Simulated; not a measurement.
# EuSe, PBE: a self-consistent calculation at fixed positions

Program: an electronic-structure code (development build), plane waves with its own PAW datasets. The cell is a known structure type with other elements put in, then strained and with its atoms displaced. It was generated, and needn't be a real material.

## Input

Lengths are in Å, energies in eV and positions fractional. Keys for the starting density, mixing and convergence are left out.

```yaml
crystal:
  lattice:
    - [0.030944, 3.072574, 3.099645]
    - [3.060999, -0.007764, 3.138354]
    - [3.116782, 3.167066, -0.063547]
  atoms:
    - { symbol: Eu, position: [0.999776, 0.965762, 0.021454] }
    - { symbol: Se, position: [0.525425, 0.525182, 0.459596] }
kpoints:
  mp_grid: { grid: [5, 5, 5], shift: [0.5, 0.0, 0.5] }
magnetization:
  spin_polarized: false
scf:
  occupations: { method: fermi_dirac }
  lower_state_search: "off"
hamiltonian:
  pseudopotentials: { kind: paw }
  xc: pbe
basis:
  ecutwfc: 420
```

## Result

- Free energy: -14232.6458 eV per cell, -7116.3229 eV per atom (its zero depends on the PAW datasets)
- Energy extrapolated to zero smearing: -14232.1972 eV per cell
- Valence electrons: 33
- k-points at the start of the run: 63
- Spin: not polarised

Electrons near each atom are the smooth valence density's integral over a sphere (radii in Å: Eu 1.40, Se 1.40). The spheres may overlap, only waves up to 11 Å⁻¹ are summed, and the values aren't ionic charges.

| Atom | Electrons |
|---|---|
| Eu 1 | 14.71 |
| Se 2 | 15.08 |

Long-wave Fourier components of the smooth valence density, as its integral over the cell times exp(-iG·r), in electrons:

| h k l | d, Å | Re | Im |
|---|---|---|---|
| 0 0 1 | 3.679 | -0.72 | -4.63 |
| 0 1 0 | 3.592 | -1.14 | 4.31 |
| 1 1 1 | 3.582 | -1.05 | 1.69 |
| 1 0 0 | 3.534 | -0.90 | 1.94 |
| 1 1 0 | 3.149 | 20.5 | -1.37 |
| 1 0 1 | 3.122 | 21.1 | -0.27 |
| 0 1 1 | 3.072 | 20.9 | 1.85 |
| 0 1 -1 | 2.254 | 14.7 | -1.04 |
| 1 1 2 | 2.221 | 15.4 | 1.25 |
| 1 0 -1 | 2.207 | 14.7 | -2.49 |
| 1 2 1 | 2.191 | 14.8 | 0.14 |
| 2 1 1 | 2.182 | 15.0 | -1.31 |
| 1 -1 0 | 2.160 | 14.9 | -1.44 |
| 1 1 -1 | 1.919 | -0.93 | 5.92 |

This state isn't known to be the ground state.
